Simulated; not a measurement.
# CrCaF6, r2SCAN: a self-consistent calculation at fixed positions

Program: an electronic-structure code (development build), plane waves with its own PAW datasets. The cell is strained, with displaced atoms. It was generated, and needn't be a real material.

## Input

Lengths are in Å, energies in eV and positions fractional. Keys for the starting density, mixing and convergence are left out.

```yaml
crystal:
  lattice:
    - [2.620683, 4.706095, -0.042773]
    - [-2.663836, 4.731009, 0.055986]
    - [-0.072931, -3.138957, 4.792234]
  atoms:
    - { symbol: Cr, position: [0.99509, 0.994935, 0.999923] }
    - { symbol: Ca, position: [0.518572, 0.495755, 0.510957] }
    - { symbol: F, position: [0.218857, 0.637824, 0.781898] }
    - { symbol: F, position: [0.934777, 0.203851, 0.781821] }
    - { symbol: F, position: [0.615611, 0.944037, 0.782627] }
    - { symbol: F, position: [0.792857, 0.359099, 0.224753] }
    - { symbol: F, position: [0.05351, 0.789192, 0.218889] }
    - { symbol: F, position: [0.371046, 0.061621, 0.230835] }
kpoints:
  mp_grid: { grid: [4, 4, 4], shift: [0.0, 0.0, 0.5] }
magnetization:
  spin_polarized: false
scf:
  occupations: { method: fermi_dirac }
  lower_state_search: "off"
hamiltonian:
  pseudopotentials: { kind: paw }
  xc: r2scan
basis:
  ecutwfc: 500
```

## Result

- Free energy: -10070.1507 eV per cell, -1258.7688 eV per atom (its zero depends on the PAW datasets)
- Energy extrapolated to zero smearing: -10069.9641 eV per cell
- Valence electrons: 66
- k-points at the start of the run: 32
- Spin: not polarised

Electrons near each atom are the smooth valence density's integral over a sphere (radii in Å: Cr 1.40, Ca 1.40, F 0.96). The spheres may overlap, only waves up to 11 Å⁻¹ are summed, and the values aren't ionic charges.

| Atom | Electrons |
|---|---|
| Cr 1 | 14.44 |
| Ca 2 | 8.33 |
| F 3 | 6.71 |
| F 4 | 6.73 |
| F 5 | 6.71 |
| F 6 | 6.72 |
| F 7 | 6.72 |
| F 8 | 6.70 |

Long-wave Fourier components of the smooth valence density, as its integral over the cell times exp(-iG·r), in electrons:

| h k l | d, Å | Re | Im |
|---|---|---|---|
| 0 0 1 | 4.794 | 10.8 | 0.36 |
| 1 1 -1 | 4.480 | 9.71 | 0.43 |
| 0 1 0 | 4.449 | 10.9 | -0.07 |
| 1 0 0 | 4.335 | 9.43 | 1.09 |
| 1 1 0 | 3.950 | 20.4 | 0.00 |
| 1 0 -1 | 3.925 | 19.4 | 1.02 |
| 0 1 -1 | 3.833 | 19.9 | 1.09 |
| 0 1 1 | 2.886 | 13.4 | 0.51 |
| 1 1 -2 | 2.856 | 12.5 | 1.34 |
| 1 0 1 | 2.789 | 14.0 | -1.37 |
| 1 2 -1 | 2.714 | 0.65 | -0.01 |
| 2 1 -1 | 2.692 | -1.09 | -1.12 |
| 1 -1 0 | 2.641 | -1.10 | -0.56 |
| 1 0 -2 | 2.472 | -0.51 | 0.91 |

This state isn't known to be the ground state.
